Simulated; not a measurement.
# HoTe, PBE: a self-consistent calculation at fixed positions

Program: an electronic-structure code (development build), plane waves with its own PAW datasets. The cell is a known structure type with other elements put in, then strained and with its atoms displaced. It was generated, and needn't be a real material.

## Input

Lengths are in Å, energies in eV and positions fractional. Keys for the starting density, mixing and convergence are left out.

```yaml
crystal:
  lattice:
    - [3.731104, 0.006734, 0.009237]
    - [0.006734, 3.733508, 0.003866]
    - [0.009237, 0.003866, 3.730437]
  atoms:
    - { symbol: Ho, position: [0.998109, 0.99763, 0.016637] }
    - { symbol: Te, position: [0.507669, 0.502286, 0.494844] }
kpoints:
  mp_grid: { grid: [5, 5, 5], shift: [0.0, 0.5, 0.0] }
magnetization:
  spin_polarized: false
scf:
  occupations: { method: fermi_dirac }
  lower_state_search: "off"
hamiltonian:
  pseudopotentials: { kind: paw }
  xc: pbe
basis:
  ecutwfc: 420
```

## Result

- Free energy: -18299.5187 eV per cell, -9149.7594 eV per atom (its zero depends on the PAW datasets)
- Energy extrapolated to zero smearing: -18299.1813 eV per cell
- Valence electrons: 37
- k-points at the start of the run: 63
- Spin: not polarised

Electrons near each atom are the smooth valence density's integral over a sphere (radii in Å: Ho 1.40, Te 1.40). The spheres may overlap, only waves up to 11 Å⁻¹ are summed, and the values aren't ionic charges.

| Atom | Electrons |
|---|---|
| Ho 1 | 18.99 |
| Te 2 | 14.28 |

Long-wave Fourier components of the smooth valence density, as its integral over the cell times exp(-iG·r), in electrons:

| h k l | d, Å | Re | Im |
|---|---|---|---|
| 0 1 0 | 3.733 | 4.30 | 0.39 |
| 1 0 0 | 3.731 | 4.30 | 0.73 |
| 0 0 1 | 3.730 | 4.21 | -1.99 |
| 1 0 1 | 2.645 | 20.7 | -1.28 |
| 1 1 0 | 2.644 | 20.7 | -0.19 |
| 0 1 1 | 2.642 | 20.7 | -0.96 |
| 0 1 -1 | 2.636 | 20.6 | 1.09 |
| 1 -1 0 | 2.634 | 20.7 | -0.32 |
| 1 0 -1 | 2.631 | 20.6 | 0.77 |
| 1 1 1 | 2.162 | 3.78 | -0.61 |
| 1 -1 1 | 2.154 | 3.75 | -1.10 |
| 1 1 -1 | 2.152 | 3.75 | 1.96 |
| 1 -1 -1 | 2.150 | 3.77 | 1.47 |
| 0 2 0 | 1.867 | 14.0 | 0.10 |

This state isn't known to be the ground state.
